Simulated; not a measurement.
# Tl4Zr2Se6, PBE: a self-consistent calculation at fixed positions

Program: an electronic-structure code (development build), plane waves with its own PAW datasets. The cell is a known structure type with other elements put in, then strained and with its atoms displaced. It was generated, and needn't be a real material.

## Input

Lengths are in Å, energies in eV and positions fractional. Keys for the starting density, mixing and convergence are left out.

```yaml
crystal:
  lattice:
    - [8.037626, -0.136286, -0.045268]
    - [-0.064823, 3.897732, -0.017633]
    - [-1.415792, -0.024695, 10.440251]
  atoms:
    - { symbol: Tl, position: [0.084027, 0.317763, 0.637433] }
    - { symbol: Tl, position: [0.955585, 0.750677, 0.306009] }
    - { symbol: Tl, position: [0.736091, 0.32305, 0.005885] }
    - { symbol: Tl, position: [0.261532, 0.803324, 0.000388] }
    - { symbol: Zr, position: [0.394928, 0.303339, 0.33674] }
    - { symbol: Zr, position: [0.585098, 0.716248, 0.666805] }
    - { symbol: Se, position: [0.121261, 0.196766, 0.195324] }
    - { symbol: Se, position: [0.896618, 0.767176, 0.833149] }
    - { symbol: Se, position: [0.432426, 0.273138, 0.770952] }
    - { symbol: Se, position: [0.542868, 0.719368, 0.228228] }
    - { symbol: Se, position: [0.692789, 0.319905, 0.542233] }
    - { symbol: Se, position: [0.344815, 0.754145, 0.487719] }
kpoints:
  mp_grid: { grid: [3, 5, 2], shift: [0.0, 0.0, 0.0] }
magnetization:
  spin_polarized: false
scf:
  occupations: { method: fermi_dirac, width: 0.0896 }
  lower_state_search: "off"
hamiltonian:
  pseudopotentials: { kind: paw }
  xc: pbe
basis:
  ecutwfc: 420
```

## Result

- Free energy: -86966.4883 eV per cell, -7247.2074 eV per atom (its zero depends on the PAW datasets)
- Energy extrapolated to zero smearing: -86966.4872 eV per cell
- Valence electrons: 172
- k-points at the start of the run: 16
- Spin: not polarised

Electrons near each atom are the smooth valence density's integral over a sphere (radii in Å: Tl 1.40, Zr 1.40, Se 1.40). The spheres may overlap, only waves up to 11 Å⁻¹ are summed, and the values aren't ionic charges.

| Atom | Electrons |
|---|---|
| Tl 1 | 11.17 |
| Tl 2 | 11.29 |
| Tl 3 | 11.19 |
| Tl 4 | 11.19 |
| Zr 5 | 10.25 |
| Zr 6 | 10.31 |
| Se 7 | 15.22 |
| Se 8 | 14.96 |
| Se 9 | 15.17 |
| Se 10 | 15.17 |
| Se 11 | 15.29 |
| Se 12 | 15.35 |

Long-wave Fourier components of the smooth valence density, as its integral over the cell times exp(-iG·r), in electrons:

| h k l | d, Å | Re | Im |
|---|---|---|---|
| 0 0 1 | 10.432 | -12.3 | -0.77 |
| 1 0 0 | 7.955 | -17.1 | -5.51 |
| 1 0 -1 | 6.802 | 29.8 | 6.01 |
| 1 0 1 | 5.937 | 1.56 | -0.36 |
| 0 0 2 | 5.216 | -16.6 | -5.83 |
| 1 0 -2 | 4.673 | -3.30 | 0.83 |
| 1 0 2 | 4.106 | -3.10 | 6.60 |
| 2 0 0 | 3.978 | 9.03 | 3.56 |
| 2 0 -1 | 3.903 | 6.14 | 5.03 |
| 0 1 0 | 3.896 | -12.6 | 3.15 |
| 0 1 -1 | 3.661 | 1.75 | 8.40 |
| 0 1 1 | 3.639 | 17.2 | -2.12 |
| 2 0 1 | 3.554 | -19.2 | -2.71 |
| 1 -1 0 | 3.548 | 11.3 | -9.41 |

This state isn't known to be the ground state.
